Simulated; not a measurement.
# Fe4P2O10, PBE: a self-consistent calculation at fixed positions

Program: an electronic-structure code (development build), plane waves with its own PAW datasets. The cell is disordered. It was generated, and needn't be a real material.

## Input

Lengths are in Å, energies in eV and positions fractional. Keys for the starting density, mixing and convergence are left out.

```yaml
crystal:
  lattice:
    - [4.783303, 0.739019, 0.685828]
    - [-0.778525, 5.269403, 0.119253]
    - [-0.64125, 0.227827, 6.985296]
  atoms:
    - { symbol: Fe, position: [0.614526, 0.065292, 0.87658] }
    - { symbol: Fe, position: [0.917287, 0.669809, 0.030477] }
    - { symbol: Fe, position: [0.116592, 0.301804, 0.807148] }
    - { symbol: Fe, position: [0.525131, 0.935491, 0.269876] }
    - { symbol: P, position: [0.454324, 0.226004, 0.539636] }
    - { symbol: P, position: [0.923503, 0.031669, 0.550064] }
    - { symbol: O, position: [0.160163, 0.352303, 0.331871] }
    - { symbol: O, position: [0.299501, 0.60571, 0.474239] }
    - { symbol: O, position: [0.91945, 0.237029, 0.110856] }
    - { symbol: O, position: [0.964652, 0.655618, 0.648352] }
    - { symbol: O, position: [0.466106, 0.457057, 0.982338] }
    - { symbol: O, position: [0.401375, 0.826692, 0.656615] }
    - { symbol: O, position: [0.194805, 0.00829, 0.053223] }
    - { symbol: O, position: [0.78572, 0.301824, 0.345939] }
    - { symbol: O, position: [0.54795, 0.514976, 0.229873] }
    - { symbol: O, position: [0.642981, 0.476341, 0.725202] }
kpoints:
  mp_grid: { grid: [4, 4, 3], shift: [0.0, 0.0, 0.0] }
magnetization:
  spin_polarized: false
scf:
  occupations: { method: fermi_dirac }
  lower_state_search: "off"
hamiltonian:
  pseudopotentials: { kind: paw }
  xc: pbe
basis:
  ecutwfc: 420
```

## Result

- Free energy: -25065.8663 eV per cell, -1566.6166 eV per atom (its zero depends on the PAW datasets)
- Energy extrapolated to zero smearing: -25065.4023 eV per cell
- Valence electrons: 134
- k-points at the start of the run: 26
- Spin: not polarised

Electrons near each atom are the smooth valence density's integral over a sphere (radii in Å: Fe 1.40, P 1.39, O 0.95). The spheres may overlap, only waves up to 11 Å⁻¹ are summed, and the values aren't ionic charges.

| Atom | Electrons |
|---|---|
| Fe 1 | 15.19 |
| Fe 2 | 14.94 |
| Fe 3 | 15.30 |
| Fe 4 | 15.05 |
| P 5 | 4.58 |
| P 6 | 4.28 |
| O 7 | 5.34 |
| O 8 | 5.31 |
| O 9 | 5.35 |
| O 10 | 5.35 |
| O 11 | 5.31 |
| O 12 | 5.35 |
| O 13 | 5.38 |
| O 14 | 5.46 |
| O 15 | 5.33 |
| O 16 | 5.33 |

Long-wave Fourier components of the smooth valence density, as its integral over the cell times exp(-iG·r), in electrons:

| h k l | d, Å | Re | Im |
|---|---|---|---|
| 0 0 1 | 6.992 | 17.8 | 2.96 |
| 0 1 0 | 5.316 | -1.25 | -9.34 |
| 1 0 0 | 4.881 | -5.89 | 5.27 |
| 0 1 1 | 4.376 | 11.1 | -6.31 |
| 1 0 1 | 4.109 | 12.2 | 17.8 |
| 0 1 -1 | 4.101 | -3.94 | 0.45 |
| 1 0 -1 | 3.903 | 4.08 | 1.42 |
| 1 1 0 | 3.606 | -21.0 | -1.11 |
| 1 -1 0 | 3.584 | -14.0 | 9.33 |
| 0 0 2 | 3.496 | -8.57 | 8.26 |
| 1 1 1 | 3.323 | -18.7 | 0.64 |
| 1 -1 -1 | 3.197 | 3.61 | -14.0 |
| 1 -1 1 | 3.183 | 6.12 | -6.66 |
| 1 1 -1 | 3.098 | -4.33 | 8.31 |

This state isn't known to be the ground state.
